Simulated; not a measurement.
# O8Ge2Hg4Cd, a composed functional: a self-consistent calculation at fixed positions

Program: an electronic-structure code (development build), plane waves with its own PAW datasets. The cell is a crystal's, with a point defect. It was generated, and needn't be a real material.

## Input

Lengths are in Å, energies in eV and positions fractional. Keys for the starting density, mixing and convergence are left out.

```yaml
crystal:
  lattice:
    - [-3.415649, 5.563305, -0.094415]
    - [3.479152, -0.062763, 5.982744]
    - [3.478004, 5.602163, -0.057245]
  atoms:
    - { symbol: O, position: [0.287435, 0.085162, 0.179561] }
    - { symbol: O, position: [0.805025, 0.084006, 0.260987] }
    - { symbol: O, position: [0.228008, 0.410913, 0.784942] }
    - { symbol: O, position: [0.19025, 0.418421, 0.283982] }
    - { symbol: O, position: [0.724728, 0.929046, 0.809979] }
    - { symbol: O, position: [0.213975, 0.931751, 0.756743] }
    - { symbol: O, position: [0.772478, 0.580471, 0.212771] }
    - { symbol: O, position: [0.8091, 0.571569, 0.739303] }
    - { symbol: Ge, position: [0.127156, 0.235724, 0.131576] }
    - { symbol: Ge, position: [0.862487, 0.743539, 0.881075] }
    - { symbol: Hg, position: [0.466159, 0.25472, 0.430119] }
    - { symbol: Hg, position: [0.781588, 0.230058, 0.82287] }
    - { symbol: Hg, position: [0.549581, 0.75907, 0.565448] }
    - { symbol: Hg, position: [0.220519, 0.765374, 0.170878] }
    - { symbol: Cd, position: [0.978307, 0.49883, 0.066883] }
kpoints:
  mp_grid: { grid: [4, 3, 4], shift: [0.0, 0.0, 0.5] }
magnetization:
  spin_polarized: false
scf:
  occupations: { method: fermi_dirac }
  lower_state_search: "off"
hamiltonian:
  pseudopotentials: { kind: paw }
  xc: { exchange: b88, correlation: pbe }
basis:
  ecutwfc: 420
```

## Result

- Free energy: -76837.3925 eV per cell, -5122.4928 eV per atom (its zero depends on the PAW datasets)
- Energy extrapolated to zero smearing: -76837.3454 eV per cell
- Valence electrons: 176
- k-points at the start of the run: 24
- Spin: not polarised

Electrons near each atom are the smooth valence density's integral over a sphere (radii in Å: O 0.95, Ge 1.40, Hg 1.40, Cd 1.40). The spheres may overlap, only waves up to 11 Å⁻¹ are summed, and the values aren't ionic charges.

| Atom | Electrons |
|---|---|
| O 1 | 5.68 |
| O 2 | 5.74 |
| O 3 | 5.57 |
| O 4 | 5.58 |
| O 5 | 5.64 |
| O 6 | 5.57 |
| O 7 | 6.06 |
| O 8 | 5.65 |
| Ge 9 | 14.66 |
| Ge 10 | 14.28 |
| Hg 11 | 18.57 |
| Hg 12 | 18.55 |
| Hg 13 | 18.48 |
| Hg 14 | 18.59 |
| Cd 15 | 20.34 |

Long-wave Fourier components of the smooth valence density, as its integral over the cell times exp(-iG·r), in electrons:

| h k l | d, Å | Re | Im |
|---|---|---|---|
| 0 1 0 | 5.962 | -12.5 | -1.57 |
| 1 0 1 | 5.581 | 15.1 | -6.53 |
| 0 0 1 | 5.295 | 22.5 | -7.47 |
| 1 -1 0 | 5.291 | -16.4 | -2.25 |
| 0 1 1 | 5.274 | -21.5 | 8.75 |
| 1 0 0 | 5.193 | 13.5 | 4.20 |
| 1 -1 1 | 4.131 | -30.0 | 1.01 |
| 1 1 1 | 4.020 | -5.38 | 0.61 |
| 1 -1 -1 | 3.446 | -11.1 | -8.95 |
| 1 -2 0 | 3.322 | 4.72 | 5.17 |
| 0 1 -1 | 3.303 | 0.58 | -4.98 |
| 0 2 1 | 3.288 | 2.68 | -7.99 |
| 1 1 0 | 3.249 | -21.3 | -3.10 |
| 1 0 2 | 3.187 | -45.5 | -8.41 |

This state isn't known to be the ground state.
